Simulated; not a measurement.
# NbCrF6, a composed functional: a self-consistent calculation at fixed positions

Program: an electronic-structure code (development build), plane waves with its own PAW datasets. The cell is a slab in vacuum. It was generated, and needn't be a real material.

## Input

Lengths are in Å, energies in eV and positions fractional. Keys for the starting density, mixing and convergence are left out.

```yaml
crystal:
  lattice:
    - [5.624806, 0.0, 0.0]
    - [2.779334, -5.097824, 0.0]
    - [0.0, 0.0, 20.56840664]
  atoms:
    - { symbol: Nb, position: [0.752934, 0.650887, 0.58674485], spin: 1.0 }
    - { symbol: Cr, position: [0.378815, 0.339923, 0.47557246], spin: -3.0 }
    - { symbol: F, position: [0.220617, 0.174509, 0.42135565], spin: 0.0 }
    - { symbol: F, position: [0.064479, 0.485394, 0.53566064], spin: 0.0 }
    - { symbol: F, position: [0.587824, 0.496361, 0.53467762], spin: 0.0 }
    - { symbol: F, position: [0.733022, 0.173859, 0.42018989], spin: 0.0 }
    - { symbol: F, position: [0.179884, 0.7475, 0.41325515], spin: 0.0 }
    - { symbol: F, position: [0.593493, 0.938602, 0.54301915], spin: 0.0 }
kpoints:
  mp_grid: { grid: [4, 4, 1], shift: [0.0, 0.0, 0.0] }
magnetization:
  spin_polarized: true
scf:
  occupations: { method: fermi_dirac, width: 0.0279 }
hamiltonian:
  pseudopotentials: { kind: paw }
  xc: { exchange: r2scan, correlation: pbe }
efield:
  axis: 3
  dipole_correction: true
basis:
  ecutwfc: 500
```

## Result

- Free energy: -12798.8438 eV per cell, -1599.8555 eV per atom (its zero depends on the PAW datasets)
- Energy extrapolated to zero smearing: -12798.8266 eV per cell
- Valence electrons: 69
- k-points at the start of the run: 10
- Spin: collinear
- Total spin moment of the cell: about -0.1 μB

Electrons near each atom are the smooth valence density's integral over a sphere (radii in Å: Nb 1.40, Cr 1.40, F 0.96). The spheres may overlap, only waves up to 11 Å⁻¹ are summed, and the values aren't ionic charges. The spin moments are the program's own, from other spheres that don't overlap.

| Atom | Electrons | Spin moment, μB |
|---|---|---|
| Nb 1 | 12.26 | 0.63 |
| Cr 2 | 12.94 | -2.64 |
| F 3 | 6.63 | 0.05 |
| F 4 | 6.85 | 0.03 |
| F 5 | 6.80 | 0.03 |
| F 6 | 6.57 | 0.20 |
| F 7 | 6.47 | 0.50 |
| F 8 | 6.88 | 0.02 |

Long-wave Fourier components of the smooth valence density, as its integral over the cell times exp(-iG·r), in electrons:

| h k l | d, Å | Re | Im |
|---|---|---|---|
| 0 0 1 | 20.568 | -63.0 | -1.16 |
| 0 0 2 | 10.284 | 47.0 | 2.06 |
| 0 0 3 | 6.856 | -26.1 | -2.03 |
| 0 0 4 | 5.142 | 6.13 | 0.36 |
| 0 1 0 | 5.098 | -13.1 | -5.18 |
| 0 1 1 | 4.948 | 4.34 | -0.29 |
| 0 1 -1 | 4.948 | 20.9 | 12.0 |
| 1 0 0 | 4.939 | -9.83 | 0.53 |
| 1 1 0 | 4.912 | -11.0 | 8.10 |
| 1 0 1 | 4.802 | -0.34 | -1.47 |
| 1 0 -1 | 4.802 | 20.2 | 1.91 |
| 1 1 1 | 4.777 | 16.0 | -17.0 |
| 1 1 -1 | 4.777 | 4.51 | 0.35 |
| 0 1 2 | 4.567 | 2.98 | 2.95 |

This state isn't known to be the ground state.
